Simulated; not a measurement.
# Ti2Se2, r2SCAN: a self-consistent calculation at fixed positions

Program: an electronic-structure code (development build), plane waves with its own PAW datasets. The cell is strained, with displaced atoms. It was generated, and needn't be a real material.

## Input

Lengths are in Å, energies in eV and positions fractional. Keys for the starting density, mixing and convergence are left out.

```yaml
crystal:
  lattice:
    - [3.570351, -0.046254, -0.023416]
    - [-1.825232, 3.15659, -0.037663]
    - [-0.040928, -0.099645, 6.354737]
  atoms:
    - { symbol: Ti, position: [0.993186, 0.002776, 0.009064] }
    - { symbol: Ti, position: [0.989844, 0.001315, 0.494123] }
    - { symbol: Se, position: [0.347345, 0.685821, 0.253418] }
    - { symbol: Se, position: [0.635745, 0.306377, 0.753703] }
kpoints:
  mp_grid: { grid: [6, 6, 3], shift: [0.0, 0.5, 0.0] }
magnetization:
  spin_polarized: false
scf:
  occupations: { method: fermi_dirac }
  lower_state_search: "off"
hamiltonian:
  pseudopotentials: { kind: paw }
  xc: r2scan
basis:
  ecutwfc: 500
```

## Result

- Free energy: -15969.6838 eV per cell, -3992.4210 eV per atom (its zero depends on the PAW datasets)
- Energy extrapolated to zero smearing: -15969.6230 eV per cell
- Valence electrons: 56
- k-points at the start of the run: 54
- Spin: not polarised

Electrons near each atom are the smooth valence density's integral over a sphere (radii in Å: Ti 1.40, Se 1.40). The spheres may overlap, only waves up to 11 Å⁻¹ are summed, and the values aren't ionic charges.

| Atom | Electrons |
|---|---|
| Ti 1 | 10.95 |
| Ti 2 | 10.97 |
| Se 3 | 15.42 |
| Se 4 | 15.34 |

Long-wave Fourier components of the smooth valence density, as its integral over the cell times exp(-iG·r), in electrons:

| h k l | d, Å | Re | Im |
|---|---|---|---|
| 0 0 1 | 6.352 | 0.02 | -0.99 |
| 0 0 2 | 3.176 | -7.52 | 0.72 |
| 1 -1 0 | 3.136 | 3.80 | 0.68 |
| 0 1 0 | 3.131 | 6.83 | -0.40 |
| 1 0 0 | 3.067 | 1.18 | 0.07 |
| 0 1 -1 | 2.845 | -19.5 | -0.31 |
| 1 -1 1 | 2.817 | 18.1 | -0.65 |
| 1 -1 -1 | 2.808 | -18.1 | -0.33 |
| 1 0 -1 | 2.792 | 16.2 | 1.75 |
| 0 1 1 | 2.774 | 19.2 | -0.68 |
| 1 0 1 | 2.733 | -16.0 | -1.29 |
| 0 1 -2 | 2.266 | 17.6 | 0.52 |
| 1 0 -2 | 2.237 | 21.6 | 1.85 |
| 1 -1 2 | 2.236 | 19.7 | 0.36 |

This state isn't known to be the ground state.
